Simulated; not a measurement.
# Ti2As2Te2Ba2Zn2F8, PBE: a self-consistent calculation at fixed positions

Program: an electronic-structure code (development build), plane waves with its own PAW datasets. The cell is a stack of two films. It was generated, and needn't be a real material.

## Input

Lengths are in Å, energies in eV and positions fractional. Keys for the starting density, mixing and convergence are left out.

```yaml
crystal:
  lattice:
    - [3.920557, 0.002939, -0.005002]
    - [-0.004196, -5.592799, -0.009744]
    - [-0.018725, 0.025548, 14.631341]
  atoms:
    - { symbol: Ti, position: [0.28997, 0.477668, 0.166347] }
    - { symbol: Ti, position: [0.295989, 0.488672, 0.350311] }
    - { symbol: As, position: [0.799124, 0.715352, 0.261805] }
    - { symbol: As, position: [0.783398, 0.210336, 0.258023] }
    - { symbol: Te, position: [0.754417, 0.470309, 0.028118] }
    - { symbol: Te, position: [0.253227, 0.985, 0.099591] }
    - { symbol: Ba, position: [0.819732, 0.707002, 0.843882] }
    - { symbol: Ba, position: [0.779636, 0.212043, 0.512506] }
    - { symbol: Zn, position: [0.310542, 0.248114, 0.771901] }
    - { symbol: Zn, position: [0.332457, 0.762631, 0.577168] }
    - { symbol: F, position: [0.263454, 0.462803, 0.893722] }
    - { symbol: F, position: [0.317082, 0.96245, 0.45604] }
    - { symbol: F, position: [0.303604, 0.977567, 0.883187] }
    - { symbol: F, position: [0.333212, 0.503953, 0.484411] }
    - { symbol: F, position: [0.31444, 0.580773, 0.720174] }
    - { symbol: F, position: [0.320804, 0.09172, 0.641492] }
    - { symbol: F, position: [0.768493, 0.245926, 0.760371] }
    - { symbol: F, position: [0.798978, 0.760065, 0.595714] }
kpoints:
  mp_grid: { grid: [5, 3, 2], shift: [0.0, 0.5, 0.5] }
magnetization:
  spin_polarized: false
scf:
  occupations: { method: fermi_dirac }
  lower_state_search: "off"
hamiltonian:
  pseudopotentials: { kind: paw }
  xc: pbe
basis:
  ecutwfc: 420
```

## Result

- Free energy: -53687.5453 eV per cell, -2982.6414 eV per atom (its zero depends on the PAW datasets)
- Energy extrapolated to zero smearing: -53687.4138 eV per cell
- Valence electrons: 186
- k-points at the start of the run: 15
- Spin: not polarised

Electrons near each atom are the smooth valence density's integral over a sphere (radii in Å: Ti 1.40, As 1.40, Te 1.40, Ba 1.40, Zn 1.40, F 0.96). The spheres may overlap, only waves up to 11 Å⁻¹ are summed, and the values aren't ionic charges.

| Atom | Electrons |
|---|---|
| Ti 1 | 10.88 |
| Ti 2 | 10.94 |
| As 3 | 14.06 |
| As 4 | 13.97 |
| Te 5 | 14.13 |
| Te 6 | 13.95 |
| Ba 7 | 7.49 |
| Ba 8 | 7.44 |
| Zn 9 | 11.67 |
| Zn 10 | 11.64 |
| F 11 | 6.73 |
| F 12 | 6.71 |
| F 13 | 6.69 |
| F 14 | 6.79 |
| F 15 | 6.70 |
| F 16 | 6.72 |
| F 17 | 6.76 |
| F 18 | 6.74 |

Long-wave Fourier components of the smooth valence density, as its integral over the cell times exp(-iG·r), in electrons:

| h k l | d, Å | Re | Im |
|---|---|---|---|
| 0 0 1 | 14.631 | -1.57 | -5.65 |
| 0 0 2 | 7.316 | -15.2 | -10.4 |
| 0 1 0 | 5.593 | -18.4 | -2.62 |
| 0 1 -1 | 5.230 | -9.47 | -16.9 |
| 0 1 1 | 5.218 | -4.72 | -0.53 |
| 0 0 3 | 4.877 | -13.6 | 8.71 |
| 0 1 -2 | 4.451 | -3.73 | 25.6 |
| 0 1 2 | 4.436 | 12.4 | 2.08 |
| 1 0 0 | 3.921 | -14.2 | -23.4 |
| 1 0 -1 | 3.789 | -10.0 | 15.5 |
| 1 0 1 | 3.784 | 26.1 | -2.68 |
| 0 1 -3 | 3.682 | 13.6 | -0.57 |
| 0 1 3 | 3.669 | -33.5 | 4.67 |
| 0 0 4 | 3.658 | 13.2 | -22.6 |

This state isn't known to be the ground state.
